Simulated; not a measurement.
# O4K2Tm2, PBE: a self-consistent calculation at fixed positions

Program: an electronic-structure code (development build), plane waves with its own PAW datasets. The cell is a known structure type with other elements put in, at an estimated volume. It was generated, and needn't be a real material.

## Input

Lengths are in Å, energies in eV and positions fractional. Keys for the starting density, mixing and convergence are left out.

```yaml
crystal:
  lattice:
    - [4.11197309, 0.0, 0.0]
    - [0.0, 4.11197309, 0.0]
    - [0.0, 0.0, 8.53253373]
  atoms:
    - { symbol: O, position: [0.75, 0.25, 0.0], spin: 0.0 }
    - { symbol: O, position: [0.25, 0.75, 0.0], spin: 0.0 }
    - { symbol: K, position: [0.25, 0.25, 0.6598], spin: 0.0 }
    - { symbol: K, position: [0.75, 0.75, 0.3402], spin: 0.0 }
    - { symbol: Tm, position: [0.25, 0.25, 0.0768], spin: 2.0 }
    - { symbol: Tm, position: [0.75, 0.75, 0.9232], spin: 2.0 }
    - { symbol: O, position: [0.25, 0.25, 0.3188], spin: 0.0 }
    - { symbol: O, position: [0.75, 0.75, 0.6812], spin: 0.0 }
kpoints:
  mp_grid: { grid: [5, 5, 2], shift: [0.0, 0.0, 0.0] }
magnetization:
  spin_polarized: true
scf:
  occupations: { method: fermi_dirac, width: 0.1489 }
hamiltonian:
  pseudopotentials: { kind: paw }
  xc: pbe
basis:
  ecutwfc: 420
```

## Result

- Free energy: -31176.8852 eV per cell, -3897.1106 eV per atom (its zero depends on the PAW datasets)
- Energy extrapolated to zero smearing: -31176.5390 eV per cell
- Valence electrons: 88
- k-points at the start of the run: 26 (the crystal's symmetry wasn't imposed)
- Spin: collinear
- Total spin moment of the cell: about 4.0 μB

Electrons near each atom are the smooth valence density's integral over a sphere (radii in Å: O 0.95, K 1.40, Tm 1.40). The spheres may overlap, only waves up to 11 Å⁻¹ are summed, and the values aren't ionic charges. The spin moments are the program's own, from other spheres that don't overlap.

| Atom | Electrons | Spin moment, μB |
|---|---|---|
| O 1 | 5.81 | 0.05 |
| O 2 | 5.81 | 0.05 |
| K 3 | 7.86 | 0.00 |
| K 4 | 7.86 | 0.00 |
| Tm 5 | 21.40 | 1.77 |
| Tm 6 | 21.40 | 1.77 |
| O 7 | 5.57 | 0.13 |
| O 8 | 5.57 | 0.13 |

Long-wave Fourier components of the smooth valence density, as its integral over the cell times exp(-iG·r), in electrons:

| h k l | d, Å | Re | Im |
|---|---|---|---|
| 0 0 1 | 8.533 | 36.1 | 0.00 |
| 0 0 2 | 4.266 | 19.2 | 0.00 |
| 0 1 1 | 3.704 | -15.6 | 0.00 |
| 0 1 -1 | 3.704 | 15.6 | 0.00 |
| 1 0 1 | 3.704 | -15.6 | 0.00 |
| 1 0 -1 | 3.704 | 15.6 | 0.00 |
| 0 1 2 | 2.961 | -27.8 | 0.00 |
| 0 1 -2 | 2.961 | 27.8 | 0.00 |
| 1 0 2 | 2.961 | -27.8 | 0.00 |
| 1 0 -2 | 2.961 | 27.8 | 0.00 |
| 1 1 0 | 2.908 | -40.6 | 0.00 |
| 1 -1 0 | 2.908 | 40.6 | 0.00 |
| 0 0 3 | 2.844 | 30.8 | 0.00 |
| 1 1 1 | 2.752 | -9.24 | 0.00 |

This state isn't known to be the ground state. An open f shell has many self-consistent states, and a run often ends in a higher one.
